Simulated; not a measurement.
# LuI3, PBE: a self-consistent calculation at fixed positions

Program: an electronic-structure code (development build), plane waves with its own PAW datasets. The system is an isolated atom, molecule or cluster in a periodic box.

## Input

Lengths are in Å, energies in eV and positions fractional. Keys for the starting density, mixing and convergence are left out.

```yaml
crystal:
  lattice:
    - [14.802009, 0.0, 0.0]
    - [0.0, 14.940539, 0.0]
    - [0.0, 0.0, 13.499338]
  atoms:
    - { symbol: Lu, position: [0.517497774, 0.54342399, 0.467259395] }
    - { symbol: I, position: [0.66173794, 0.627928316, 0.629096025] }
    - { symbol: I, position: [0.33826206, 0.664874341, 0.387574707] }
    - { symbol: I, position: [0.544075813, 0.335125659, 0.370903975] }
kpoints:
  mp_grid: { grid: [1, 1, 1], shift: [0.0, 0.0, 0.0] }
magnetization:
  spin_polarized: false
scf:
  occupations: { method: fermi_dirac }
  lower_state_search: "off"
hamiltonian:
  pseudopotentials: { kind: paw }
  xc: pbe
basis:
  ecutwfc: 420
```

## Result

- Free energy: -37271.9314 eV per cell, -9317.9829 eV per atom (its zero depends on the PAW datasets)
- Energy extrapolated to zero smearing: -37271.9291 eV per cell
- Valence electrons: 76
- k-points at the start of the run: 1
- Spin: not polarised

Electrons near each atom are the smooth valence density's integral over a sphere (radii in Å: Lu 1.40, I 1.40). The spheres may overlap, only waves up to 11 Å⁻¹ are summed, and the values aren't ionic charges.

| Atom | Electrons |
|---|---|
| Lu 1 | 22.41 |
| I 2 | 15.00 |
| I 3 | 14.99 |
| I 4 | 14.99 |

Long-wave Fourier components of the smooth valence density, as its integral over the cell times exp(-iG·r), in electrons:

| h k l | d, Å | Re | Im |
|---|---|---|---|
| 0 1 0 | 14.941 | -51.7 | 18.5 |
| 1 0 0 | 14.802 | -57.5 | 7.18 |
| 0 0 1 | 13.499 | -58.9 | -15.7 |
| 1 1 0 | 10.515 | 45.9 | -13.7 |
| 1 -1 0 | 10.515 | 35.6 | -0.92 |
| 0 1 1 | 10.016 | 33.5 | -7.37 |
| 0 1 -1 | 10.016 | 50.1 | -23.1 |
| 1 0 1 | 9.974 | 30.6 | 10.8 |
| 1 0 -1 | 9.974 | 61.2 | -20.0 |
| 1 1 1 | 8.296 | -20.9 | -14.1 |
| 1 1 -1 | 8.296 | -55.2 | 37.5 |
| 1 -1 1 | 8.296 | -28.7 | 6.88 |
| 1 -1 -1 | 8.296 | -31.2 | -9.82 |
| 0 2 0 | 7.470 | 3.82 | -27.1 |

This state isn't known to be the ground state.
